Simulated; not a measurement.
# Na2Gd2Se4, r2SCAN: a self-consistent calculation at fixed positions

Program: an electronic-structure code (development build), plane waves with its own PAW datasets. The cell is a known structure type with other elements put in, at an estimated volume. It was generated, and needn't be a real material.

## Input

Lengths are in Å, energies in eV and positions fractional. Keys for the starting density, mixing and convergence are left out.

```yaml
crystal:
  lattice:
    - [2.06019174, 3.56835545, 0.0]
    - [-4.12038349, 7.13671091, 0.0]
    - [0.0, -2.37890031, 7.03252234]
  symmetry: { detect: false, time_reversal: true }
  atoms:
    - { symbol: Na, position: [0.0, 0.0, 0.0] }
    - { symbol: Na, position: [0.0, 0.5, 0.0] }
    - { symbol: Gd, position: [0.5, 0.25, 0.5], spin: 7.0 }
    - { symbol: Gd, position: [0.5, 0.75, 0.5], spin: 7.0 }
    - { symbol: Se, position: [0.24238, 0.12119, 0.72714] }
    - { symbol: Se, position: [0.24238, 0.62119, 0.72714] }
    - { symbol: Se, position: [0.75762, 0.37881, 0.27286] }
    - { symbol: Se, position: [0.75762, 0.87881, 0.27286] }
kpoints:
  mp_grid: { grid: [5, 3, 3], shift: [0.0, 0.0, 0.0] }
magnetization:
  spin_polarized: true
scf:
  occupations: { method: fermi_dirac }
  lower_state_search: standard
hamiltonian:
  pseudopotentials: { kind: paw }
  xc: r2scan
basis:
  ecutwfc: 500
```

## Result

- Free energy: -43597.8160 eV per cell, -5449.7270 eV per atom (its zero depends on the PAW datasets)
- Energy extrapolated to zero smearing: -43597.8160 eV per cell
- Valence electrons: 118
- k-points at the start of the run: 23
- Spin: collinear
- Total spin moment of the cell: about 0.0 μB

Electrons near each atom are the smooth valence density's integral over a sphere (radii in Å: Na 1.40, Gd 1.40, Se 1.40). The spheres may overlap, only waves up to 11 Å⁻¹ are summed, and the values aren't ionic charges. The spin moments are the program's own, from other spheres that don't overlap.

| Atom | Electrons | Spin moment, μB |
|---|---|---|
| Na 1 | 8.23 | 0.00 |
| Na 2 | 8.23 | 0.00 |
| Gd 3 | 15.64 | 6.98 |
| Gd 4 | 15.64 | -6.98 |
| Se 5 | 15.17 | -0.01 |
| Se 6 | 15.17 | 0.01 |
| Se 7 | 15.17 | -0.01 |
| Se 8 | 15.17 | 0.01 |

Long-wave Fourier components of the smooth valence density, as its integral over the cell times exp(-iG·r), in electrons:

| h k l | d, Å | Re | Im |
|---|---|---|---|
| 0 0 1 | 7.032 | -23.5 | 0.00 |
| 0 2 0 | 3.518 | -6.95 | 0.00 |
| 1 0 0 | 3.518 | -6.95 | 0.00 |
| 1 2 -1 | 3.518 | -6.95 | 0.00 |
| 0 0 2 | 3.516 | -8.73 | 0.00 |
| 0 2 -1 | 3.380 | -10.3 | 0.00 |
| 1 0 -1 | 3.380 | -10.3 | 0.00 |
| 1 2 0 | 3.380 | -10.3 | 0.00 |
| 0 2 1 | 2.955 | 76.3 | 0.00 |
| 1 0 1 | 2.955 | 76.3 | 0.00 |
| 1 2 -2 | 2.955 | 76.3 | 0.00 |
| 1 2 1 | 2.725 | 3.53 | 0.00 |
| 0 2 -2 | 2.725 | 3.53 | 0.00 |
| 1 0 -2 | 2.725 | 3.53 | 0.00 |

This state isn't known to be the ground state.
